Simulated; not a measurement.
# Ba2Zn2S2O2, PBE: a self-consistent calculation at fixed positions

Program: an electronic-structure code (development build), plane waves with its own PAW datasets. The cell is disordered. It was generated, and needn't be a real material.

## Input

Lengths are in Å, energies in eV and positions fractional. Keys for the starting density, mixing and convergence are left out.

```yaml
crystal:
  lattice:
    - [5.434817, -1.033481, -0.346825]
    - [-0.407706, 5.618425, -0.104074]
    - [-0.106643, -1.299783, 5.694753]
  atoms:
    - { symbol: Ba, position: [0.229313, 0.951388, 0.731562] }
    - { symbol: Ba, position: [0.49987, 0.493483, 0.278496] }
    - { symbol: Zn, position: [0.673193, 0.719493, 0.826686] }
    - { symbol: Zn, position: [0.933001, 0.276827, 0.062501] }
    - { symbol: S, position: [0.705356, 0.139071, 0.514755] }
    - { symbol: S, position: [0.943733, 0.905395, 0.208412] }
    - { symbol: O, position: [0.082687, 0.253305, 0.466592] }
    - { symbol: O, position: [0.104956, 0.458884, 0.790961] }
kpoints:
  mp_grid: { grid: [4, 4, 3], shift: [0.5, 0.0, 0.5] }
magnetization:
  spin_polarized: false
scf:
  occupations: { method: fermi_dirac }
  lower_state_search: "off"
hamiltonian:
  pseudopotentials: { kind: paw }
  xc: pbe
basis:
  ecutwfc: 420
```

## Result

- Free energy: -21473.6511 eV per cell, -2684.2064 eV per atom (its zero depends on the PAW datasets)
- Energy extrapolated to zero smearing: -21473.5695 eV per cell
- Valence electrons: 68
- k-points at the start of the run: 24
- Spin: not polarised

Electrons near each atom are the smooth valence density's integral over a sphere (radii in Å: Ba 1.40, Zn 1.40, S 1.32, O 0.95). The spheres may overlap, only waves up to 11 Å⁻¹ are summed, and the values aren't ionic charges.

| Atom | Electrons |
|---|---|
| Ba 1 | 7.40 |
| Ba 2 | 7.44 |
| Zn 3 | 11.13 |
| Zn 4 | 11.15 |
| S 5 | 5.18 |
| S 6 | 5.33 |
| O 7 | 5.45 |
| O 8 | 5.41 |

Long-wave Fourier components of the smooth valence density, as the integral over the cell of the density times exp(-iG·r), in electrons:

| h k l | d, Å | Re | Im |
|---|---|---|---|
| 0 0 1 | 5.642 | 5.15 | 5.61 |
| 1 0 0 | 5.329 | 11.0 | 6.91 |
| 0 1 0 | 5.264 | -2.78 | -6.06 |
| 0 1 -1 | 4.463 | 6.61 | 1.84 |
| 1 -1 0 | 4.391 | 8.17 | 14.7 |
| 1 0 -1 | 4.094 | 3.24 | 8.60 |
| 1 -1 1 | 3.703 | 0.58 | 1.68 |
| 1 0 1 | 3.686 | 7.61 | 4.26 |
| 0 1 1 | 3.434 | -14.9 | 3.46 |
| 1 1 0 | 3.320 | -2.29 | -14.7 |
| 1 -1 -1 | 3.269 | -1.33 | 5.53 |
| 1 1 -1 | 3.196 | -6.42 | 6.65 |
| 0 0 2 | 2.821 | -4.51 | 3.50 |
| 0 1 -2 | 2.804 | 12.6 | -11.3 |

This state isn't known to be the ground state.
